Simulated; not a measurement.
# Rh2O4, r2SCAN +U with spin-orbit coupling: a self-consistent calculation at fixed positions

Program: an electronic-structure code (development build), plane waves with its own PAW datasets. The cell is a known structure type with other elements put in, at an estimated volume. It was generated, and needn't be a real material.

## Input

Lengths are in Å, energies in eV and positions fractional. Keys for the starting density, mixing and convergence are left out.

```yaml
crystal:
  lattice:
    - [4.50721935, 0.0, 0.0]
    - [0.0, 4.50721935, 0.0]
    - [0.0, 0.0, 2.9628282]
  atoms:
    - { symbol: Rh, position: [0.0, 0.0, 0.0] }
    - { symbol: Rh, position: [0.5, 0.5, 0.5] }
    - { symbol: O, position: [0.304, 0.304, 0.0] }
    - { symbol: O, position: [0.696, 0.696, 0.0] }
    - { symbol: O, position: [0.804, 0.196, 0.5] }
    - { symbol: O, position: [0.196, 0.804, 0.5] }
kpoints:
  mp_grid: { grid: [4, 4, 6], shift: [0.5, 0.5, 0.0] }
magnetization:
  noncollinear: true
  spin_orbit: true
scf:
  occupations: { method: fermi_dirac, width: 0.0453 }
hamiltonian:
  pseudopotentials: { kind: paw_fr }
  xc: r2scan
  hubbard:
    projectors: all-electron-ortho-atomic
    sites: [{ species: Rh, l: d, u_eff: 1.03 }]
basis:
  ecutwfc: 500
```

## Result

- Free energy: -15084.6521 eV per cell, -2514.1087 eV per atom (its zero depends on the PAW datasets)
- Energy extrapolated to zero smearing: -15084.6367 eV per cell
- Valence electrons: 58
- k-points at the start of the run: 12
- Spin: spinor wavefunctions, with every site's spin moment under 0.01 μB

Electrons near each atom are the smooth valence density's integral over a sphere (radii in Å: Rh 1.40, O 0.95). The spheres may overlap, only waves up to 11 Å⁻¹ are summed, and the values aren't ionic charges.

| Atom | Electrons |
|---|---|
| Rh 1 | 17.22 |
| Rh 2 | 17.22 |
| O 3 | 5.78 |
| O 4 | 5.78 |
| O 5 | 5.78 |
| O 6 | 5.78 |

Eigenvalues of the Hubbard occupation matrices (spin and orbital together):

- Rh 1 4d: 0.45 0.45 0.47 0.47 0.83 0.83 0.91 0.91 0.97 0.97
- Rh 2 4d: 0.45 0.45 0.47 0.47 0.83 0.83 0.91 0.91 0.97 0.97

Long-wave Fourier components of the smooth valence density, as its integral over the cell times exp(-iG·r), in electrons:

| h k l | d, Å | Re | Im |
|---|---|---|---|
| 1 1 0 | 3.187 | 23.9 | 0.00 |
| 1 -1 0 | 3.187 | 23.9 | 0.00 |
| 0 1 1 | 2.476 | 12.5 | 0.00 |
| 0 1 -1 | 2.476 | 12.5 | 0.00 |
| 1 0 1 | 2.476 | 12.5 | 0.00 |
| 1 0 -1 | 2.476 | 12.5 | 0.00 |
| 0 2 0 | 2.254 | 4.99 | 0.00 |
| 2 0 0 | 2.254 | 4.99 | 0.00 |
| 1 1 1 | 2.170 | -11.8 | 0.00 |
| 1 1 -1 | 2.170 | -11.8 | 0.00 |
| 1 -1 1 | 2.170 | 11.8 | 0.00 |
| 1 -1 -1 | 2.170 | 11.8 | 0.00 |
| 1 2 0 | 2.016 | 7.25 | 0.00 |
| 1 -2 0 | 2.016 | -7.25 | 0.00 |

A later search on this cell and these settings reached a state 6.7 meV per atom lower, so the state above isn't the ground state.
